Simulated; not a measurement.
# Li2S, r2SCAN: a self-consistent calculation at fixed positions

Program: an electronic-structure code (development build), plane waves with its own PAW datasets. The cell matches entry 1539542 of the Crystallography Open Database, at 1.022 times its volume per atom.

## Input

Lengths are in Å, energies in eV and positions fractional. Keys for the starting density, mixing and convergence are left out.

```yaml
crystal:
  lattice:
    - [0.0, 2.882566, 2.882566]
    - [2.882566, 0.0, 2.882566]
    - [2.882566, 2.882566, 0.0]
  atoms:
    - { symbol: Li, position: [0.25, 0.25, 0.25] }
    - { symbol: Li, position: [0.75, 0.75, 0.75] }
    - { symbol: S, position: [0.0, 0.0, 0.0] }
kpoints:
  mp_grid: { grid: [5, 5, 5], shift: [0.0, 0.0, 0.0] }
magnetization:
  spin_polarized: false
scf:
  occupations: { method: tetrahedron }
  lower_state_search: "off"
hamiltonian:
  pseudopotentials: { kind: paw }
  xc: r2scan
basis:
  ecutwfc: 500
```

## Result

- Free energy: -1320.6059 eV per cell, -440.2020 eV per atom (its zero depends on the PAW datasets)
- Valence electrons: 12
- k-points at the start of the run: 10
- Spin: not polarised

Electrons near each atom are the smooth valence density's integral over a sphere (radii in Å: Li 1.40, S 1.32). The spheres may overlap, only waves up to 11 Å⁻¹ are summed, and the values aren't ionic charges.

| Atom | Electrons |
|---|---|
| Li 1 | 2.81 |
| Li 2 | 2.81 |
| S 3 | 5.42 |

Long-wave Fourier components of the smooth valence density, as its integral over the cell times exp(-iG·r), in electrons:

| h k l | d, Å | Re | Im |
|---|---|---|---|
| 0 0 1 | 3.329 | 3.21 | 0.00 |
| 0 1 0 | 3.329 | 3.21 | 0.00 |
| 1 0 0 | 3.329 | 3.21 | 0.00 |
| 1 1 1 | 3.329 | 3.21 | 0.00 |
| 0 1 1 | 2.883 | -1.12 | 0.00 |
| 1 0 1 | 2.883 | -1.12 | 0.00 |
| 1 1 0 | 2.883 | -1.12 | 0.00 |
| 0 1 -1 | 2.038 | 3.84 | 0.00 |
| 1 0 -1 | 2.038 | 3.84 | 0.00 |
| 1 1 2 | 2.038 | 3.84 | 0.00 |
| 1 -1 0 | 2.038 | 3.84 | 0.00 |
| 1 2 1 | 2.038 | 3.84 | 0.00 |
| 2 1 1 | 2.038 | 3.84 | 0.00 |
| 0 1 2 | 1.738 | 0.23 | 0.00 |

This state isn't known to be the ground state.
